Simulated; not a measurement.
# Li2B2H8, a composed functional: a self-consistent calculation at fixed positions

Program: an electronic-structure code (development build), plane waves with its own PAW datasets. The cell matches entry 1504403 of the Crystallography Open Database, at 1.039 times its volume per atom.

## Input

Lengths are in Å, energies in eV and positions fractional. Keys for the starting density, mixing and convergence are left out.

```yaml
crystal:
  lattice:
    - [2.189194, 3.791791, 0.0]
    - [-2.189194, 3.791791, 0.0]
    - [0.0, 0.0, 7.127289]
  atoms:
    - { symbol: Li, position: [0.3333, 0.3334, 0.0] }
    - { symbol: Li, position: [0.6666, 0.6667, 0.5] }
    - { symbol: B, position: [0.3333, 0.3334, 0.573] }
    - { symbol: B, position: [0.6666, 0.6667, 0.073] }
    - { symbol: H, position: [0.3333, 0.3334, 0.415] }
    - { symbol: H, position: [0.6666, 0.6667, 0.915] }
    - { symbol: H, position: [0.203, 0.202, 0.626] }
    - { symbol: H, position: [0.798, 0.405, 0.126] }
    - { symbol: H, position: [0.595, 0.203, 0.626] }
    - { symbol: H, position: [0.797, 0.798, 0.126] }
    - { symbol: H, position: [0.202, 0.595, 0.626] }
    - { symbol: H, position: [0.405, 0.797, 0.126] }
kpoints:
  mp_grid: { grid: [5, 5, 3], shift: [0.0, 0.0, 0.5] }
magnetization:
  spin_polarized: false
scf:
  occupations: { method: fermi_dirac }
  lower_state_search: "off"
hamiltonian:
  pseudopotentials: { kind: paw }
  xc: { exchange: { pbe: 0.56, slater: 0.44 }, correlation: pbe }
basis:
  ecutwfc: 420
```

## Result

- Free energy: -831.2501 eV per cell, -69.2708 eV per atom (its zero depends on the PAW datasets)
- Energy extrapolated to zero smearing: -831.2501 eV per cell
- Valence electrons: 20
- k-points at the start of the run: 38
- Spin: not polarised

Electrons near each atom are the smooth valence density's integral over a sphere (radii in Å: Li 1.40, B 1.15, H 0.66). The spheres may overlap, only waves up to 11 Å⁻¹ are summed, and the values aren't ionic charges.

| Atom | Electrons |
|---|---|
| Li 1 | 2.30 |
| Li 2 | 2.30 |
| B 3 | 4.27 |
| B 4 | 4.27 |
| H 5 | 0.82 |
| H 6 | 0.82 |
| H 7 | 0.88 |
| H 8 | 0.88 |
| H 9 | 0.88 |
| H 10 | 0.88 |
| H 11 | 0.88 |
| H 12 | 0.88 |

Long-wave Fourier components of the smooth valence density, as its integral over the cell times exp(-iG·r), in electrons:

| h k l | d, Å | Re | Im |
|---|---|---|---|
| 0 1 0 | 3.792 | -5.17 | 0.00 |
| 1 0 0 | 3.792 | -5.17 | 0.00 |
| 1 1 0 | 3.792 | -5.17 | 0.00 |
| 0 0 2 | 3.564 | 6.90 | -6.42 |
| 0 1 1 | 3.348 | 2.13 | 2.13 |
| 0 1 -1 | 3.348 | -2.13 | 2.13 |
| 1 0 1 | 3.348 | 2.13 | 2.13 |
| 1 0 -1 | 3.348 | -2.13 | 2.13 |
| 1 1 1 | 3.348 | -2.13 | -2.13 |
| 1 1 -1 | 3.348 | 2.13 | -2.13 |
| 0 1 2 | 2.597 | -2.70 | 0.76 |
| 0 1 -2 | 2.597 | -2.70 | -0.76 |
| 1 0 2 | 2.597 | -2.70 | 0.76 |
| 1 0 -2 | 2.597 | -2.70 | -0.76 |

This state isn't known to be the ground state.
